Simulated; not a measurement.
# Lu2Ba3TeO5, a composed functional: a self-consistent calculation at fixed positions

Program: an electronic-structure code (development build), plane waves with its own PAW datasets. The cell is a known structure type with other elements put in, then strained and with its atoms displaced. It was generated, and needn't be a real material.

## Input

Lengths are in Å, energies in eV and positions fractional. Keys for the starting density, mixing and convergence are left out.

```yaml
crystal:
  lattice:
    - [4.358441, 0.047676, 0.036921]
    - [0.047676, 4.429037, 0.016626]
    - [0.099546, 0.044828, 11.920059]
  atoms:
    - { symbol: Lu, position: [0.514432, 0.463499, 0.16837] }
    - { symbol: Lu, position: [0.489749, 0.511932, 0.83647] }
    - { symbol: Ba, position: [0.989043, 0.051456, 0.997219] }
    - { symbol: Ba, position: [0.036775, 0.984804, 0.315991] }
    - { symbol: Ba, position: [0.988791, 0.008189, 0.640732] }
    - { symbol: Te, position: [0.475603, 0.513535, 0.494592] }
    - { symbol: O, position: [0.036264, 0.612869, 0.200501] }
    - { symbol: O, position: [0.488145, 0.988506, 0.193587] }
    - { symbol: O, position: [0.007578, 0.497518, 0.822131] }
    - { symbol: O, position: [0.503238, 0.987242, 0.797957] }
    - { symbol: O, position: [0.548966, 0.457912, 0.000631] }
kpoints:
  mp_grid: { grid: [4, 4, 2], shift: [0.5, 0.0, 0.5] }
magnetization:
  spin_polarized: false
scf:
  occupations: { method: fermi_dirac }
  lower_state_search: "off"
hamiltonian:
  pseudopotentials: { kind: paw }
  xc:
    exchange: { pbe: { weight: 1.0, kappa: 0.532, mu: 0.2229 } }
    correlation: pbesol
basis:
  ecutwfc: 420
```

## Result

- Free energy: -57180.1631 eV per cell, -5198.1966 eV per atom (its zero depends on the PAW datasets)
- Energy extrapolated to zero smearing: -57180.1631 eV per cell
- Valence electrons: 126
- k-points at the start of the run: 16
- Spin: not polarised

Electrons near each atom are the smooth valence density's integral over a sphere (radii in Å: Lu 1.40, Ba 1.40, Te 1.40, O 0.95). The spheres may overlap, only waves up to 11 Å⁻¹ are summed, and the values aren't ionic charges.

| Atom | Electrons |
|---|---|
| Lu 1 | 23.28 |
| Lu 2 | 23.35 |
| Ba 3 | 7.35 |
| Ba 4 | 7.59 |
| Ba 5 | 7.34 |
| Te 6 | 14.20 |
| O 7 | 5.70 |
| O 8 | 5.68 |
| O 9 | 5.65 |
| O 10 | 5.62 |
| O 11 | 5.79 |

Long-wave Fourier components of the smooth valence density, as its integral over the cell times exp(-iG·r), in electrons:

| h k l | d, Å | Re | Im |
|---|---|---|---|
| 0 0 1 | 11.919 | 22.8 | -2.24 |
| 0 0 2 | 5.959 | -18.7 | 0.90 |
| 0 1 0 | 4.428 | -39.5 | -0.79 |
| 1 0 0 | 4.357 | -41.0 | -2.01 |
| 0 1 1 | 4.161 | -14.9 | -5.61 |
| 0 1 -1 | 4.141 | -12.6 | -3.06 |
| 1 0 1 | 4.114 | -13.2 | 3.55 |
| 1 0 -1 | 4.071 | -12.8 | 3.85 |
| 0 0 3 | 3.973 | -49.3 | 6.20 |
| 0 1 2 | 3.567 | -2.38 | -8.51 |
| 1 0 2 | 3.546 | 7.33 | 1.11 |
| 0 1 -2 | 3.542 | 4.52 | 1.00 |
| 1 0 -2 | 3.490 | 1.51 | 2.43 |
| 1 1 0 | 3.140 | 43.7 | 4.35 |

This state isn't known to be the ground state.
